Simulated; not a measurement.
# O2LiCr, a composed functional: a self-consistent calculation at fixed positions

Program: an electronic-structure code (development build), plane waves with its own PAW datasets. The cell is strained, with displaced atoms. It was generated, and needn't be a real material.

## Input

Lengths are in Å, energies in eV and positions fractional. Keys for the starting density, mixing and convergence are left out.

```yaml
crystal:
  lattice:
    - [2.961153, -0.018605, 0.004011]
    - [-1.496689, 2.549923, -0.015536]
    - [0.017393, -1.71965, 4.757626]
  atoms:
    - { symbol: O, position: [0.334609, 0.564242, 0.695799], spin: 0.0 }
    - { symbol: O, position: [0.798242, 0.544208, 0.282739], spin: 0.0 }
    - { symbol: Li, position: [0.037944, 0.007354, 0.044428], spin: 0.0 }
    - { symbol: Cr, position: [0.538577, 0.981485, 0.484374], spin: 3.0 }
kpoints:
  mp_grid: { grid: [4, 5, 2], shift: [0, 0, 0] }
magnetization:
  spin_polarized: true
scf:
  occupations: { method: fermi_dirac }
hamiltonian:
  pseudopotentials: { kind: paw }
  xc:
    exchange: pbe
    correlation: pbe
    exx: { coeff: 0.107, omega: 0.32 }
basis:
  ecutwfc: 420
```

## Result

The hybrid ran on the mesh above. Its free energy and density were then corrected to a 7×7×4 mesh, by adding the change that a PBE run showed between the two meshes.

- Free energy: -4719.5065 eV per cell, -1179.8766 eV per atom (its zero depends on the PAW datasets)
- Valence electrons: 29
- k-points at the start of the run: 22
- Spin: collinear
- Total spin moment of the cell: about 3.0 μB

Electrons near each atom are the smooth valence density's integral over a sphere (radii in Å: O 0.95, Li 1.40, Cr 1.40). The spheres may overlap, only waves up to 11 Å⁻¹ are summed, and the values aren't ionic charges. The spin moments are the program's own, from other spheres that don't overlap.

| Atom | Electrons | Spin moment, μB |
|---|---|---|
| O 1 | 5.81 | 0.04 |
| O 2 | 5.85 | 0.05 |
| Li 3 | 3.32 | 0.00 |
| Cr 4 | 14.68 | 2.16 |

Long-wave Fourier components of the smooth valence density, as the integral over the cell of the density times exp(-iG·r), in electrons:

| h k l | d, Å | Re | Im |
|---|---|---|---|
| 0 0 1 | 4.748 | -12.2 | -1.96 |
| 1 -1 0 | 2.528 | -5.67 | 2.52 |
| 0 1 -1 | 2.506 | -4.15 | -0.78 |
| 1 0 0 | 2.503 | -7.15 | 1.96 |
| 1 -1 1 | 2.425 | 1.72 | -2.78 |
| 1 0 -1 | 2.398 | 2.91 | 0.71 |
| 0 1 0 | 2.385 | 2.39 | 3.39 |
| 0 0 2 | 2.374 | 2.74 | -0.20 |
| 0 1 -2 | 2.079 | 12.9 | -2.24 |
| 1 -1 -1 | 2.078 | 13.8 | -3.80 |
| 1 0 1 | 2.067 | 14.1 | -3.89 |
| 1 -1 2 | 1.917 | -2.51 | 0.20 |
| 1 0 -2 | 1.901 | -1.38 | 1.31 |
| 0 1 1 | 1.886 | -3.62 | -2.12 |

This state isn't known to be the ground state. The atoms' spin moments are those before the correction to the finer mesh. A hybrid can settle in a wrong state on a partly filled d or f shell, so these values are doubtful.
